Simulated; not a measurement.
# O8Be6Sr2, a composed functional: a self-consistent calculation at fixed positions

Program: an electronic-structure code (development build), plane waves with its own PAW datasets. The cell matches entry 2106976 of the Crystallography Open Database, at 0.972 times its volume per atom.

## Input

Lengths are in Å, energies in eV and positions fractional. Keys for the starting density, mixing and convergence are left out.

```yaml
crystal:
  lattice:
    - [4.55273, 0.0, 0.0]
    - [-2.276365, 3.942781, 0.0]
    - [0.0, 0.0, 8.845735]
  atoms:
    - { symbol: O, position: [0.66667, 0.33333, 0.25] }
    - { symbol: O, position: [0.33333, 0.66667, 0.75] }
    - { symbol: Be, position: [0.0, 0.0, 0.0] }
    - { symbol: Be, position: [0.0, 0.0, 0.5] }
    - { symbol: O, position: [0.66629, 0.0, 0.0] }
    - { symbol: O, position: [0.33371, 0.33371, 0.5] }
    - { symbol: O, position: [0.0, 0.66629, 0.0] }
    - { symbol: O, position: [0.66629, 0.0, 0.5] }
    - { symbol: O, position: [0.33371, 0.33371, 0.0] }
    - { symbol: O, position: [0.0, 0.66629, 0.5] }
    - { symbol: Sr, position: [0.33333, 0.66667, 0.25] }
    - { symbol: Sr, position: [0.66667, 0.33333, 0.75] }
    - { symbol: Be, position: [0.33333, 0.66667, 0.57075] }
    - { symbol: Be, position: [0.33334, 0.66667, 0.92925] }
    - { symbol: Be, position: [0.66667, 0.33333, 0.07075] }
    - { symbol: Be, position: [0.66667, 0.33334, 0.42925] }
kpoints:
  mp_grid: { grid: [5, 5, 2], shift: [0.0, 0.0, 0.0] }
magnetization:
  spin_polarized: false
scf:
  occupations: { method: gaussian, width: 0.0708 }
  lower_state_search: "off"
hamiltonian:
  pseudopotentials: { kind: paw }
  xc: { exchange: r2scan, correlation: pbesol }
basis:
  ecutwfc: 500
```

## Result

- Free energy: -12274.2708 eV per cell, -767.1419 eV per atom (its zero depends on the PAW datasets)
- Energy extrapolated to zero smearing: -12274.2708 eV per cell
- Valence electrons: 80
- k-points at the start of the run: 10
- Spin: not polarised

Electrons near each atom are the smooth valence density's integral over a sphere (radii in Å: O 0.95, Be 1.31, Sr 1.40). The spheres may overlap, only waves up to 11 Å⁻¹ are summed, and the values aren't ionic charges.

| Atom | Electrons |
|---|---|
| O 1 | 5.88 |
| O 2 | 5.88 |
| Be 3 | 5.13 |
| Be 4 | 5.13 |
| O 5 | 5.97 |
| O 6 | 5.97 |
| O 7 | 5.97 |
| O 8 | 5.97 |
| O 9 | 5.97 |
| O 10 | 5.97 |
| Sr 11 | 8.07 |
| Sr 12 | 8.07 |
| Be 13 | 4.74 |
| Be 14 | 4.74 |
| Be 15 | 4.74 |
| Be 16 | 4.74 |

Long-wave Fourier components of the smooth valence density, as its integral over the cell times exp(-iG·r), in electrons:

| h k l | d, Å | Re | Im |
|---|---|---|---|
| 0 0 2 | 4.423 | 13.2 | 0.00 |
| 1 0 0 | 3.943 | -11.6 | 0.00 |
| 1 -1 0 | 3.943 | -11.6 | 0.00 |
| 0 1 0 | 3.943 | -11.6 | 0.00 |
| 1 0 1 | 3.601 | 0.22 | 0.00 |
| 1 0 -1 | 3.601 | -0.22 | 0.00 |
| 1 -1 1 | 3.601 | -0.22 | 0.00 |
| 1 -1 -1 | 3.601 | 0.22 | 0.00 |
| 0 1 1 | 3.601 | -0.22 | 0.00 |
| 0 1 -1 | 3.601 | 0.22 | 0.00 |
| 1 0 2 | 2.943 | 9.61 | 0.00 |
| 1 0 -2 | 2.943 | 9.61 | 0.00 |
| 1 -1 2 | 2.943 | 9.61 | 0.00 |
| 1 -1 -2 | 2.943 | 9.61 | 0.00 |

This state isn't known to be the ground state.
